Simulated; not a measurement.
# Au6Tm2Si4, a composed functional: a self-consistent calculation at fixed positions

Program: an electronic-structure code (development build), plane waves with its own PAW datasets. The cell is a slab in vacuum. It was generated, and needn't be a real material.

## Input

Lengths are in Å, energies in eV and positions fractional. Keys for the starting density, mixing and convergence are left out.

```yaml
crystal:
  lattice:
    - [3.489116, 0.0, 0.0]
    - [-0.211161, -6.19577, 0.0]
    - [0.0, 0.0, 18.245319]
  atoms:
    - { symbol: Au, position: [0.398672, 0.217255, 0.199377] }
    - { symbol: Au, position: [0.455234, 0.668924, 0.509708] }
    - { symbol: Au, position: [0.483509, 0.416815, 0.043356] }
    - { symbol: Au, position: [0.375777, 0.904987, 0.361475] }
    - { symbol: Au, position: [0.396782, 0.664499, 0.192517] }
    - { symbol: Au, position: [0.399809, 0.170556, 0.504709] }
    - { symbol: Tm, position: [0.986274, 0.940287, 0.048071] }
    - { symbol: Tm, position: [0.905967, 0.412883, 0.370068] }
    - { symbol: Si, position: [0.03319, 0.437945, 0.165934] }
    - { symbol: Si, position: [0.87717, 0.923203, 0.464486] }
    - { symbol: Si, position: [0.981411, 0.939377, 0.256708] }
    - { symbol: Si, position: [0.878403, 0.443742, 0.566472] }
kpoints:
  mp_grid: { grid: [5, 3, 1], shift: [0.5, 0.0, 0.0] }
magnetization:
  spin_polarized: false
scf:
  occupations: { method: fermi_dirac }
  lower_state_search: "off"
hamiltonian:
  pseudopotentials: { kind: paw }
  xc:
    exchange: { pbe: { weight: 1.0, kappa: 0.808, mu: 0.2625 } }
    correlation: pbe
basis:
  ecutwfc: 420
```

## Result

- Free energy: -107802.4942 eV per cell, -8983.5412 eV per atom (its zero depends on the PAW datasets)
- Energy extrapolated to zero smearing: -107802.0439 eV per cell
- Valence electrons: 176
- k-points at the start of the run: 8
- Spin: not polarised

Electrons near each atom are the smooth valence density's integral over a sphere (radii in Å: Au 1.40, Tm 1.40, Si 1.40). The spheres may overlap, only waves up to 11 Å⁻¹ are summed, and the values aren't ionic charges.

| Atom | Electrons |
|---|---|
| Au 1 | 18.28 |
| Au 2 | 18.12 |
| Au 3 | 17.70 |
| Au 4 | 17.99 |
| Au 5 | 18.29 |
| Au 6 | 17.99 |
| Tm 7 | 20.73 |
| Tm 8 | 20.75 |
| Si 9 | 5.44 |
| Si 10 | 3.79 |
| Si 11 | 3.41 |
| Si 12 | 3.26 |

Long-wave Fourier components of the smooth valence density, as its integral over the cell times exp(-iG·r), in electrons:

| h k l | d, Å | Re | Im |
|---|---|---|---|
| 0 0 1 | 18.245 | -18.4 | -82.6 |
| 0 0 2 | 9.123 | 36.9 | -11.9 |
| 0 1 0 | 6.196 | -4.74 | -3.99 |
| 0 0 3 | 6.082 | -12.9 | -24.1 |
| 0 1 1 | 5.867 | 1.43 | 2.09 |
| 0 1 -1 | 5.867 | 5.99 | -3.49 |
| 0 1 2 | 5.125 | 4.38 | 2.20 |
| 0 1 -2 | 5.125 | 4.58 | -1.73 |
| 0 0 4 | 4.561 | 19.0 | -13.5 |
| 0 1 3 | 4.340 | 5.60 | -3.90 |
| 0 1 -3 | 4.340 | 6.09 | 3.98 |
| 0 1 4 | 3.673 | 11.3 | -9.64 |
| 0 1 -4 | 3.673 | 4.16 | 8.64 |
| 0 0 5 | 3.649 | 19.8 | 5.10 |

This state isn't known to be the ground state.
